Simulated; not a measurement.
# MgN2Be2Ni, PBE: a self-consistent calculation at fixed positions

Program: an electronic-structure code (development build), plane waves with its own PAW datasets. The cell is a crystal's, with a point defect. It was generated, and needn't be a real material.

## Input

Lengths are in Å, energies in eV and positions fractional. Keys for the starting density, mixing and convergence are left out.

```yaml
crystal:
  lattice:
    - [1.570825, 2.7187, 0.045545]
    - [-1.57895, 2.723391, 0.041339]
    - [0.007241, 0.086362, 5.421648]
  atoms:
    - { symbol: Mg, position: [0.978264, 0.99496, 0.994572] }
    - { symbol: "N", position: [0.329904, 0.341147, 0.281454] }
    - { symbol: "N", position: [0.672454, 0.657335, 0.712271] }
    - { symbol: Be, position: [0.366887, 0.319432, 0.611962] }
    - { symbol: Be, position: [0.687471, 0.648755, 0.386585] }
    - { symbol: Ni, position: [0.065391, 0.92569, 0.38514] }
kpoints:
  mp_grid: { grid: [7, 7, 4], shift: [0.5, 0.5, 0.0] }
magnetization:
  spin_polarized: false
scf:
  occupations: { method: methfessel_paxton, width: 0.0487 }
  lower_state_search: "off"
hamiltonian:
  pseudopotentials: { kind: paw }
  xc: pbe
basis:
  ecutwfc: 420
```

## Result

- Free energy: -8714.3052 eV per cell, -1452.3842 eV per atom (its zero depends on the PAW datasets)
- Energy extrapolated to zero smearing: -8714.3052 eV per cell
- Valence electrons: 42
- k-points at the start of the run: 99
- Spin: not polarised

Electrons near each atom are the smooth valence density's integral over a sphere (radii in Å: Mg 1.40, N 1.02, Be 1.31, Ni 1.38). The spheres may overlap, only waves up to 11 Å⁻¹ are summed, and the values aren't ionic charges.

| Atom | Electrons |
|---|---|
| Mg 1 | 9.42 |
| N 2 | 5.29 |
| N 3 | 4.94 |
| Be 4 | 3.34 |
| Be 5 | 5.38 |
| Ni 6 | 19.90 |

Long-wave Fourier components of the smooth valence density, as its integral over the cell times exp(-iG·r), in electrons:

| h k l | d, Å | Re | Im |
|---|---|---|---|
| 0 0 1 | 5.420 | -7.69 | -10.6 |
| 0 1 0 | 2.729 | 14.6 | 6.17 |
| 1 0 0 | 2.722 | 15.2 | -4.15 |
| 1 1 0 | 2.720 | 16.3 | 1.86 |
| 0 0 2 | 2.710 | 2.81 | 13.2 |
| 1 1 1 | 2.463 | 2.90 | -7.22 |
| 0 1 1 | 2.451 | -1.45 | -11.2 |
| 1 0 1 | 2.451 | -9.01 | -2.87 |
| 0 1 -1 | 2.425 | -0.27 | 2.92 |
| 1 0 -1 | 2.415 | 6.50 | 11.5 |
| 1 1 -1 | 2.401 | -6.83 | 8.48 |
| 1 1 2 | 1.951 | 6.65 | 11.6 |
| 1 0 2 | 1.938 | 13.7 | 10.1 |
| 0 1 2 | 1.936 | 5.13 | 10.4 |

This state isn't known to be the ground state.
